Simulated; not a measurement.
# O8Ga2P2, LDA: a self-consistent calculation at fixed positions

Program: an electronic-structure code (development build), plane waves with its own PAW datasets. The cell is a slab in vacuum. It was generated, and needn't be a real material.

## Input

Lengths are in Å, energies in eV and positions fractional. Keys for the starting density, mixing and convergence are left out.

```yaml
crystal:
  lattice:
    - [4.951497, 0.0, 0.0]
    - [0.289941, 6.727025, 0.0]
    - [0.0, 0.0, 21.81798285]
  atoms:
    - { symbol: O, position: [0.178808, 0.814831, 0.43766801] }
    - { symbol: O, position: [0.847855, 0.320755, 0.56141337] }
    - { symbol: O, position: [0.230863, 0.18844, 0.42674029] }
    - { symbol: O, position: [0.796391, 0.697216, 0.57325971] }
    - { symbol: O, position: [0.28258, 0.043955, 0.52814566] }
    - { symbol: O, position: [0.742682, 0.537477, 0.47557474] }
    - { symbol: O, position: [0.624913, 0.968115, 0.44991317] }
    - { symbol: O, position: [0.408002, 0.473505, 0.55351557] }
    - { symbol: Ga, position: [0.822089, 0.758189, 0.42957117] }
    - { symbol: Ga, position: [0.217055, 0.252652, 0.57150591] }
    - { symbol: P, position: [0.332838, 0.996653, 0.45821288] }
    - { symbol: P, position: [0.717526, 0.50643, 0.54279301] }
kpoints:
  mp_grid: { grid: [4, 3, 1], shift: [0.5, 0.5, 0.0] }
magnetization:
  spin_polarized: false
scf:
  occupations: { method: fermi_dirac }
hamiltonian:
  pseudopotentials: { kind: paw }
  xc: lda
basis:
  ecutwfc: 420
efield:
  axis: 3
  dipole_correction: true
  amplitude: -0.187
```

## Result

- Free energy: -13305.6534 eV per cell, -1108.8044 eV per atom (its zero depends on the PAW datasets)
- Energy extrapolated to zero smearing: -13305.6065 eV per cell
- Valence electrons: 84
- k-points at the start of the run: 6
- Spin: not polarised

Electrons near each atom are the smooth valence density's integral over a sphere (radii in Å: O 0.95, Ga 1.40, P 1.39). The spheres may overlap, only waves up to 11 Å⁻¹ are summed, and the values aren't ionic charges.

| Atom | Electrons |
|---|---|
| O 1 | 5.89 |
| O 2 | 5.99 |
| O 3 | 5.78 |
| O 4 | 5.80 |
| O 5 | 5.93 |
| O 6 | 5.94 |
| O 7 | 6.01 |
| O 8 | 5.83 |
| Ga 9 | 12.94 |
| Ga 10 | 12.98 |
| P 11 | 10.03 |
| P 12 | 10.56 |

Long-wave Fourier components of the smooth valence density, as its integral over the cell times exp(-iG·r), in electrons:

| h k l | d, Å | Re | Im |
|---|---|---|---|
| 0 0 1 | 21.818 | -77.5 | 0.39 |
| 0 0 2 | 10.909 | 59.7 | -0.65 |
| 0 0 3 | 7.273 | -34.5 | 0.72 |
| 0 1 0 | 6.727 | 0.35 | 0.35 |
| 0 1 1 | 6.428 | 9.40 | -8.03 |
| 0 1 -1 | 6.428 | -10.0 | 7.33 |
| 0 1 2 | 5.726 | -17.4 | 14.1 |
| 0 1 -2 | 5.726 | 17.9 | -13.4 |
| 0 0 4 | 5.455 | 7.53 | -0.57 |
| 1 0 0 | 4.947 | 2.78 | -0.24 |
| 0 1 3 | 4.938 | 22.4 | -17.2 |
| 0 1 -3 | 4.938 | -22.6 | 16.6 |
| 1 0 1 | 4.824 | 0.56 | -0.51 |
| 1 0 -1 | 4.824 | -4.62 | 0.66 |

This state isn't known to be the ground state.
